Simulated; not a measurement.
# Hf6Si6Ni4, r2SCAN: a self-consistent calculation at fixed positions

Program: an electronic-structure code (development build), plane waves with its own PAW datasets. The cell matches entry 1531009 of the Crystallography Open Database, at 1.032 times its volume per atom.

## Input

Lengths are in Å, energies in eV and positions fractional. Keys for the starting density, mixing and convergence are left out.

```yaml
crystal:
  lattice:
    - [1.93553114, 4.9825654, 0.0]
    - [1.93553114, -4.9825654, 0.0]
    - [0.0, 0.0, -13.13897747]
  atoms:
    - { symbol: Hf, position: [0.1337, 0.8663, 0.75] }
    - { symbol: Hf, position: [0.8663, 0.1337, 0.25] }
    - { symbol: Si, position: [0.8342, 0.1658, 0.75] }
    - { symbol: Si, position: [0.1658, 0.8342, 0.25] }
    - { symbol: Si, position: [0.109, 0.891, 0.9612] }
    - { symbol: Si, position: [0.891, 0.109, 0.4612] }
    - { symbol: Si, position: [0.891, 0.109, 0.0388] }
    - { symbol: Si, position: [0.109, 0.891, 0.5388] }
    - { symbol: Ni, position: [0.7166, 0.2834, 0.9156] }
    - { symbol: Ni, position: [0.2834, 0.7166, 0.4156] }
    - { symbol: Ni, position: [0.2834, 0.7166, 0.0844] }
    - { symbol: Ni, position: [0.7166, 0.2834, 0.5844] }
    - { symbol: Hf, position: [0.4268, 0.5732, 0.8823] }
    - { symbol: Hf, position: [0.5732, 0.4268, 0.3823] }
    - { symbol: Hf, position: [0.5732, 0.4268, 0.1177] }
    - { symbol: Hf, position: [0.4268, 0.5732, 0.6177] }
kpoints:
  mp_grid: { grid: [5, 5, 2], shift: [0.5, 0.5, 0.5] }
magnetization:
  spin_polarized: false
scf:
  occupations: { method: fermi_dirac, width: 0.0698 }
  lower_state_search: "off"
hamiltonian:
  pseudopotentials: { kind: paw }
  xc: r2scan
basis:
  ecutwfc: 500
```

## Result

- Free energy: -121628.0316 eV per cell, -7601.7520 eV per atom (its zero depends on the PAW datasets)
- Energy extrapolated to zero smearing: -121627.9740 eV per cell
- Valence electrons: 252
- k-points at the start of the run: 9
- Spin: not polarised

Electrons near each atom are the smooth valence density's integral over a sphere (radii in Å: Hf 1.40, Si 1.40, Ni 1.38). The spheres may overlap, only waves up to 11 Å⁻¹ are summed, and the values aren't ionic charges.

| Atom | Electrons |
|---|---|
| Hf 1 | 23.90 |
| Hf 2 | 23.90 |
| Si 3 | 3.65 |
| Si 4 | 3.65 |
| Si 5 | 3.83 |
| Si 6 | 3.83 |
| Si 7 | 3.83 |
| Si 8 | 3.83 |
| Ni 9 | 18.06 |
| Ni 10 | 18.06 |
| Ni 11 | 18.06 |
| Ni 12 | 18.06 |
| Hf 13 | 23.95 |
| Hf 14 | 23.95 |
| Hf 15 | 23.95 |
| Hf 16 | 23.95 |

Long-wave Fourier components of the smooth valence density, as its integral over the cell times exp(-iG·r), in electrons:

| h k l | d, Å | Re | Im |
|---|---|---|---|
| 0 0 2 | 6.569 | -0.87 | 0.00 |
| 1 -1 0 | 4.983 | -10.8 | 0.00 |
| 1 -1 1 | 4.659 | 7.87 | 0.00 |
| 1 -1 -1 | 4.659 | -7.87 | 0.00 |
| 1 -1 2 | 3.970 | -15.0 | 0.00 |
| 1 -1 -2 | 3.970 | -15.0 | 0.00 |
| 0 1 0 | 3.608 | -48.9 | 0.00 |
| 1 0 0 | 3.608 | -48.9 | 0.00 |
| 0 1 1 | 3.479 | -20.4 | 0.00 |
| 0 1 -1 | 3.479 | 20.4 | 0.00 |
| 1 0 1 | 3.479 | 20.4 | 0.00 |
| 1 0 -1 | 3.479 | -20.4 | 0.00 |
| 1 -1 3 | 3.289 | -53.9 | 0.00 |
| 1 -1 -3 | 3.289 | 53.9 | 0.00 |

This state isn't known to be the ground state.
